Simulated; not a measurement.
# FeSnAg2S4, PBE: a self-consistent calculation at fixed positions

Program: an electronic-structure code (development build), plane waves with its own PAW datasets. The cell is strained, with displaced atoms. It was generated, and needn't be a real material.

## Input

Lengths are in Å, energies in eV and positions fractional. Keys for the starting density, mixing and convergence are left out.

```yaml
crystal:
  lattice:
    - [0.00283, 5.977022, -0.118457]
    - [5.84386, 0.00283, -0.147382]
    - [3.064051, 3.103017, -5.637653]
  atoms:
    - { symbol: Fe, position: [0.006434, 0.001306, 0.015037] }
    - { symbol: Sn, position: [0.497842, 0.489294, 0.020391] }
    - { symbol: Ag, position: [0.236498, 0.739254, 0.506697] }
    - { symbol: Ag, position: [0.769219, 0.266085, 0.471429] }
    - { symbol: S, position: [0.408074, 0.361362, 0.709986] }
    - { symbol: S, position: [0.617963, 0.146406, 0.230013] }
    - { symbol: S, position: [0.91996, 0.911394, 0.713378] }
    - { symbol: S, position: [0.131261, 0.591923, 0.257711] }
kpoints:
  mp_grid: { grid: [4, 4, 4], shift: [0.0, 0.0, 0.0] }
magnetization:
  spin_polarized: false
scf:
  occupations: { method: fermi_dirac, width: 0.1145 }
  lower_state_search: "off"
hamiltonian:
  pseudopotentials: { kind: paw }
  xc: pbe
basis:
  ecutwfc: 420
```

## Result

- Free energy: -29292.3151 eV per cell, -3661.5394 eV per atom (its zero depends on the PAW datasets)
- Energy extrapolated to zero smearing: -29292.0852 eV per cell
- Valence electrons: 92
- k-points at the start of the run: 36
- Spin: not polarised

Electrons near each atom are the smooth valence density's integral over a sphere (radii in Å: Fe 1.40, Sn 1.40, Ag 1.40, S 1.32). The spheres may overlap, only waves up to 11 Å⁻¹ are summed, and the values aren't ionic charges.

| Atom | Electrons |
|---|---|
| Fe 1 | 15.06 |
| Sn 2 | 12.32 |
| Ag 3 | 18.12 |
| Ag 4 | 18.30 |
| S 5 | 5.28 |
| S 6 | 5.44 |
| S 7 | 5.27 |
| S 8 | 5.47 |

Long-wave Fourier components of the smooth valence density, as its integral over the cell times exp(-iG·r), in electrons:

| h k l | d, Å | Re | Im |
|---|---|---|---|
| 0 0 1 | 5.496 | -9.25 | -5.17 |
| 1 0 1 | 5.340 | 2.46 | 0.57 |
| 0 1 1 | 5.268 | 2.20 | 0.95 |
| 1 0 0 | 5.162 | 6.09 | -1.38 |
| 0 1 0 | 5.051 | 0.05 | -3.01 |
| 1 -1 0 | 4.176 | -7.15 | -2.04 |
| 1 1 1 | 4.174 | -6.95 | -2.20 |
| 1 1 2 | 3.432 | 49.8 | -14.1 |
| 1 -1 -1 | 3.338 | 44.6 | -12.2 |
| 1 -1 1 | 3.312 | 46.7 | 10.7 |
| 1 1 0 | 3.225 | 47.9 | 10.5 |
| 1 0 2 | 3.181 | 0.67 | 0.10 |
| 0 1 2 | 3.177 | 5.84 | 0.15 |
| 1 0 -1 | 3.069 | -2.34 | 0.04 |

This state isn't known to be the ground state.
